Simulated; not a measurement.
# Cl2N2Ti2, PBE: a self-consistent calculation at fixed positions

Program: an electronic-structure code (development build), plane waves with its own PAW datasets. The cell is strained, with displaced atoms. It was generated, and needn't be a real material.

## Input

Lengths are in Å, energies in eV and positions fractional. Keys for the starting density, mixing and convergence are left out.

```yaml
crystal:
  lattice:
    - [3.886685, 0.017232, -0.00216]
    - [0.01426, 3.201386, 0.003319]
    - [-0.004281, 0.00795, 7.788679]
  atoms:
    - { symbol: Cl, position: [0.00953, 0.050669, 0.314957] }
    - { symbol: Cl, position: [0.440236, 0.424928, 0.662934] }
    - { symbol: "N", position: [0.010539, 0.047872, 0.949092] }
    - { symbol: "N", position: [0.498378, 0.511023, 0.059377] }
    - { symbol: Ti, position: [0.976871, 0.471906, 0.109238] }
    - { symbol: Ti, position: [0.531053, 0.978446, 0.889655] }
kpoints:
  mp_grid: { grid: [5, 6, 3], shift: [0.5, 0.0, 0.5] }
magnetization:
  spin_polarized: false
scf:
  occupations: { method: fermi_dirac }
  lower_state_search: "off"
hamiltonian:
  pseudopotentials: { kind: paw }
  xc: pbe
basis:
  ecutwfc: 420
```

## Result

- Free energy: -7934.5199 eV per cell, -1322.4200 eV per atom (its zero depends on the PAW datasets)
- Energy extrapolated to zero smearing: -7934.5199 eV per cell
- Valence electrons: 48
- k-points at the start of the run: 46
- Spin: not polarised

Electrons near each atom are the smooth valence density's integral over a sphere (radii in Å: Cl 1.28, N 1.02, Ti 1.40). The spheres may overlap, only waves up to 11 Å⁻¹ are summed, and the values aren't ionic charges.

| Atom | Electrons |
|---|---|
| Cl 1 | 6.40 |
| Cl 2 | 6.28 |
| N 3 | 5.03 |
| N 4 | 4.99 |
| Ti 5 | 12.10 |
| Ti 6 | 11.55 |

Long-wave Fourier components of the smooth valence density, as its integral over the cell times exp(-iG·r), in electrons:

| h k l | d, Å | Re | Im |
|---|---|---|---|
| 0 0 1 | 7.789 | 19.9 | -0.59 |
| 0 0 2 | 3.894 | 4.23 | -1.12 |
| 1 0 0 | 3.887 | 0.40 | 0.64 |
| 1 0 -1 | 3.479 | -0.37 | 17.3 |
| 1 0 1 | 3.476 | 1.46 | -11.8 |
| 0 1 0 | 3.201 | 0.09 | -4.18 |
| 0 1 1 | 2.963 | -0.43 | 5.80 |
| 0 1 -1 | 2.959 | 0.88 | -5.31 |
| 1 0 -2 | 2.752 | 0.58 | 5.21 |
| 1 0 2 | 2.749 | -1.52 | -3.25 |
| 0 0 3 | 2.596 | 2.37 | 0.84 |
| 1 1 0 | 2.482 | -2.28 | -1.89 |
| 0 1 2 | 2.475 | -2.25 | 19.7 |
| 0 1 -2 | 2.470 | 1.06 | -18.5 |

This state isn't known to be the ground state.
